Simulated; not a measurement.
# Pt2Yb2Sb2, a composed functional: a self-consistent calculation at fixed positions

Program: an electronic-structure code (development build), plane waves with its own PAW datasets. The cell is a known structure type with other elements put in, then strained and with its atoms displaced. It was generated, and needn't be a real material.

## Input

Lengths are in Å, energies in eV and positions fractional. Keys for the starting density, mixing and convergence are left out.

```yaml
crystal:
  lattice:
    - [4.876533, 0.057353, 0.052001]
    - [-2.388597, 3.9645, -0.009873]
    - [0.086668, 0.031037, 7.774523]
  atoms:
    - { symbol: Pt, position: [0.365712, 0.677167, 0.095281] }
    - { symbol: Pt, position: [0.709762, 0.37681, 0.571234] }
    - { symbol: Yb, position: [0.986391, 0.972455, 0.214363] }
    - { symbol: Yb, position: [0.064783, 0.045651, 0.75323] }
    - { symbol: Sb, position: [0.435991, 0.761704, 0.508963] }
    - { symbol: Sb, position: [0.600241, 0.333708, 0.981646] }
kpoints:
  mp_grid: { grid: [4, 5, 3], shift: [0.0, 0.0, 0.5] }
magnetization:
  spin_polarized: false
scf:
  occupations: { method: gaussian, width: 0.0292 }
  lower_state_search: standard
hamiltonian:
  pseudopotentials: { kind: paw }
  xc: { exchange: r2scan, correlation: pbesol }
basis:
  ecutwfc: 500
```

## Result

- Free energy: -65756.8998 eV per cell, -10959.4833 eV per atom (its zero depends on the PAW datasets)
- Energy extrapolated to zero smearing: -65756.8984 eV per cell
- Valence electrons: 114
- k-points at the start of the run: 31
- Spin: not polarised

Electrons near each atom are the smooth valence density's integral over a sphere (radii in Å: Pt 1.40, Yb 1.40, Sb 1.40). The spheres may overlap, only waves up to 11 Å⁻¹ are summed, and the values aren't ionic charges.

| Atom | Electrons |
|---|---|
| Pt 1 | 17.08 |
| Pt 2 | 17.03 |
| Yb 3 | 22.04 |
| Yb 4 | 22.00 |
| Sb 5 | 13.18 |
| Sb 6 | 13.27 |

Long-wave Fourier components of the smooth valence density, as its integral over the cell times exp(-iG·r), in electrons:

| h k l | d, Å | Re | Im |
|---|---|---|---|
| 0 0 1 | 7.773 | 4.09 | 0.70 |
| 1 0 0 | 4.206 | 4.78 | -0.70 |
| 1 -1 0 | 4.117 | 19.8 | -4.36 |
| 0 1 0 | 3.992 | 16.4 | 1.99 |
| 0 0 2 | 3.886 | -1.42 | -28.9 |
| 1 0 1 | 3.735 | -1.11 | -7.98 |
| 1 0 -1 | 3.664 | 3.87 | -9.80 |
| 1 -1 1 | 3.660 | 22.7 | 0.03 |
| 1 -1 -1 | 3.617 | -2.99 | 0.12 |
| 0 1 1 | 3.562 | 20.8 | -2.24 |
| 0 1 -1 | 3.540 | -16.7 | 0.39 |
| 1 0 2 | 2.887 | -48.0 | 11.6 |
| 1 -1 2 | 2.846 | -35.3 | 1.89 |
| 1 0 -2 | 2.823 | -47.1 | 8.67 |

This state isn't known to be the ground state.
